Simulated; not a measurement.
# PPbTb, PBE +U: a self-consistent calculation at fixed positions

Program: an electronic-structure code (development build), plane waves with its own PAW datasets. The cell is a known structure type with other elements put in, then strained and with its atoms displaced. It was generated, and needn't be a real material.

## Input

Lengths are in Å, energies in eV and positions fractional. Keys for the starting density, mixing and convergence are left out.

```yaml
crystal:
  lattice:
    - [0.00681, 3.455815, 3.476067]
    - [3.472944, 0.015277, 3.4676]
    - [3.483276, 3.457679, 0.004945]
  symmetry: { detect: false, time_reversal: true }
  atoms:
    - { symbol: P, position: [0.23133, 0.259922, 0.24732] }
    - { symbol: Pb, position: [0.977777, 0.010749, 0.000962] }
    - { symbol: Tb, position: [0.495959, 0.505606, 0.504112] }
kpoints:
  mp_grid: { grid: [5, 5, 5], shift: [0.0, 0.5, 0.0] }
magnetization:
  spin_polarized: false
scf:
  occupations: { method: fermi_dirac }
hamiltonian:
  pseudopotentials: { kind: paw }
  xc: pbe
  hubbard:
    projectors: all-electron-ortho-atomic
    sites: [{ species: Tb, l: f, u_eff: 6.98 }]
basis:
  ecutwfc: 420
```

## Result

- Free energy: -22600.1413 eV per cell, -7533.3804 eV per atom (its zero depends on the PAW datasets)
- Energy extrapolated to zero smearing: -22600.0782 eV per cell
- Valence electrons: 38
- k-points at the start of the run: 63
- Spin: not polarised

Electrons near each atom are the smooth valence density's integral over a sphere (radii in Å: P 1.39, Pb 1.40, Tb 1.40). The spheres may overlap, only waves up to 11 Å⁻¹ are summed, and the values aren't ionic charges.

| Atom | Electrons |
|---|---|
| P 1 | 4.42 |
| Pb 2 | 12.03 |
| Tb 3 | 16.71 |

Eigenvalues of the Hubbard occupation matrices (for one spin):

- Tb 3 4f: 0.00 0.01 0.14 1.00 1.00 1.00 1.00

Long-wave Fourier components of the smooth valence density, as its integral over the cell times exp(-iG·r), in electrons:

| h k l | d, Å | Re | Im |
|---|---|---|---|
| 1 1 1 | 4.011 | -4.52 | 4.03 |
| 0 0 1 | 4.003 | -4.24 | -2.59 |
| 1 0 0 | 4.000 | -4.03 | -1.89 |
| 0 1 0 | 3.987 | -4.48 | -3.03 |
| 0 1 1 | 3.475 | 18.9 | -1.31 |
| 1 1 0 | 3.469 | 18.9 | 0.36 |
| 1 0 1 | 3.449 | 18.7 | 0.80 |
| 1 0 -1 | 2.456 | 16.5 | 1.44 |
| 1 1 2 | 2.454 | 16.5 | -0.15 |
| 1 2 1 | 2.454 | 16.6 | -0.69 |
| 2 1 1 | 2.451 | 16.4 | 1.28 |
| 1 -1 0 | 2.442 | 16.3 | 1.95 |
| 0 1 -1 | 2.441 | 16.4 | -0.52 |
| 1 2 2 | 2.097 | -3.49 | 0.40 |

This state isn't known to be the ground state.
